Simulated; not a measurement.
# PtIAu, revPBE: a self-consistent calculation at fixed positions

Program: an electronic-structure code (development build), plane waves with its own PAW datasets. The cell is a known structure type with other elements put in, then strained and with its atoms displaced. It was generated, and needn't be a real material.

## Input

Lengths are in Å, energies in eV and positions fractional. Keys for the starting density, mixing and convergence are left out.

```yaml
crystal:
  lattice:
    - [0.001933, 3.304922, 3.44652]
    - [3.647893, -0.141874, 3.590327]
    - [3.443362, 3.244198, 0.062658]
  atoms:
    - { symbol: Pt, position: [0.287847, 0.259255, 0.224442] }
    - { symbol: I, position: [0.451707, 0.511296, 0.515702] }
    - { symbol: Au, position: [0.015152, 0.992339, 0.994855] }
kpoints:
  mp_grid: { grid: [5, 4, 5], shift: [0.5, 0.5, 0.0] }
magnetization:
  spin_polarized: false
scf:
  occupations: { method: fermi_dirac }
  lower_state_search: "off"
hamiltonian:
  pseudopotentials: { kind: paw }
  xc: revpbe
basis:
  ecutwfc: 420
```

## Result

- Free energy: -33210.1804 eV per cell, -11070.0601 eV per atom (its zero depends on the PAW datasets)
- Energy extrapolated to zero smearing: -33210.1545 eV per cell
- Valence electrons: 54
- k-points at the start of the run: 50
- Spin: not polarised

Electrons near each atom are the smooth valence density's integral over a sphere (radii in Å: Pt 1.40, I 1.40, Au 1.40). The spheres may overlap, only waves up to 11 Å⁻¹ are summed, and the values aren't ionic charges.

| Atom | Electrons |
|---|---|
| Pt 1 | 16.74 |
| I 2 | 14.95 |
| Au 3 | 17.64 |

Long-wave Fourier components of the smooth valence density, as its integral over the cell times exp(-iG·r), in electrons:

| h k l | d, Å | Re | Im |
|---|---|---|---|
| 0 1 0 | 4.177 | 1.28 | -12.1 |
| 1 0 0 | 3.958 | -0.60 | -17.9 |
| 1 1 1 | 3.952 | 3.94 | 11.4 |
| 0 0 1 | 3.866 | 4.18 | -11.3 |
| 0 1 1 | 3.535 | 12.1 | -2.14 |
| 1 1 0 | 3.482 | 12.4 | 5.59 |
| 1 0 1 | 3.341 | 11.6 | 2.36 |
| 1 2 1 | 2.556 | 27.6 | -0.93 |
| 1 -1 0 | 2.501 | 26.2 | 0.08 |
| 0 1 -1 | 2.437 | 26.1 | -1.55 |
| 1 0 -1 | 2.412 | 24.5 | -1.38 |
| 2 1 1 | 2.385 | 24.2 | -0.72 |
| 1 1 2 | 2.361 | 25.3 | 0.66 |
| 0 2 1 | 2.194 | 0.75 | 10.2 |

This state isn't known to be the ground state.
